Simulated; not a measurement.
# S8La6, a composed functional: a self-consistent calculation at fixed positions

Program: an electronic-structure code (development build), plane waves with its own PAW datasets. The cell is a known structure type with other elements put in, at an estimated volume. It was generated, and needn't be a real material.

## Input

Lengths are in Å, energies in eV and positions fractional. Keys for the starting density, mixing and convergence are left out.

```yaml
crystal:
  lattice:
    - [-4.186205, 4.186205, 4.186205]
    - [4.186205, -4.186205, 4.186205]
    - [4.186205, 4.186205, -4.186205]
  atoms:
    - { symbol: S, position: [0.1442, 0.1442, 0.1442] }
    - { symbol: S, position: [0.8558, 0.5, 0.0] }
    - { symbol: S, position: [0.5, 0.0, 0.3558] }
    - { symbol: S, position: [0.0, 0.8558, 0.5] }
    - { symbol: S, position: [0.3558, 0.5, 0.0] }
    - { symbol: S, position: [0.6442, 0.6442, 0.6442] }
    - { symbol: S, position: [0.0, 0.3558, 0.5] }
    - { symbol: S, position: [0.5, 0.0, 0.8558] }
    - { symbol: La, position: [0.25, 0.625, 0.375] }
    - { symbol: La, position: [0.375, 0.25, 0.625] }
    - { symbol: La, position: [0.75, 0.875, 0.125] }
    - { symbol: La, position: [0.125, 0.75, 0.875] }
    - { symbol: La, position: [0.625, 0.375, 0.25] }
    - { symbol: La, position: [0.875, 0.125, 0.75] }
kpoints:
  mp_grid: { grid: [3, 3, 3], shift: [0.0, 0.0, 0.0] }
magnetization:
  spin_polarized: false
scf:
  occupations: { method: fermi_dirac, width: 0.092 }
  lower_state_search: "off"
hamiltonian:
  pseudopotentials: { kind: paw }
  xc: { exchange: { b88: 0.69, rpbe: 0.31 }, correlation: lda }
basis:
  ecutwfc: 420
```

## Result

- Free energy: -45413.5727 eV per cell, -3243.8266 eV per atom (its zero depends on the PAW datasets)
- Energy extrapolated to zero smearing: -45413.4491 eV per cell
- Valence electrons: 114
- k-points at the start of the run: 4
- Spin: not polarised

Electrons near each atom are the smooth valence density's integral over a sphere (radii in Å: S 1.32, La 1.40). The spheres may overlap, only waves up to 11 Å⁻¹ are summed, and the values aren't ionic charges.

| Atom | Electrons |
|---|---|
| S 1 | 5.60 |
| S 2 | 5.60 |
| S 3 | 5.60 |
| S 4 | 5.60 |
| S 5 | 5.60 |
| S 6 | 5.60 |
| S 7 | 5.60 |
| S 8 | 5.60 |
| La 9 | 8.35 |
| La 10 | 8.35 |
| La 11 | 8.35 |
| La 12 | 8.35 |
| La 13 | 8.35 |
| La 14 | 8.35 |

Long-wave Fourier components of the smooth valence density, as its integral over the cell times exp(-iG·r), in electrons:

| h k l | d, Å | Re | Im |
|---|---|---|---|
| 0 2 -1 | 3.418 | -1.71 | 7.55 |
| 1 1 0 | 3.418 | 1.71 | 7.55 |
| 1 1 -2 | 3.418 | -1.71 | -7.55 |
| 2 0 -1 | 3.418 | 1.71 | -7.55 |
| 0 1 1 | 3.418 | 1.71 | 7.55 |
| 0 1 -2 | 3.418 | 1.71 | 7.55 |
| 1 0 1 | 3.418 | 1.71 | 7.55 |
| 1 0 -2 | 3.418 | -1.71 | -7.55 |
| 1 -2 0 | 3.418 | 1.71 | 7.55 |
| 1 -2 1 | 3.418 | -1.71 | -7.55 |
| 2 -1 0 | 3.418 | -1.71 | 7.55 |
| 2 -1 -1 | 3.418 | -1.71 | 7.55 |
| 0 0 2 | 2.960 | 0.35 | 0.00 |
| 0 2 0 | 2.960 | 0.35 | 0.00 |

This state isn't known to be the ground state.
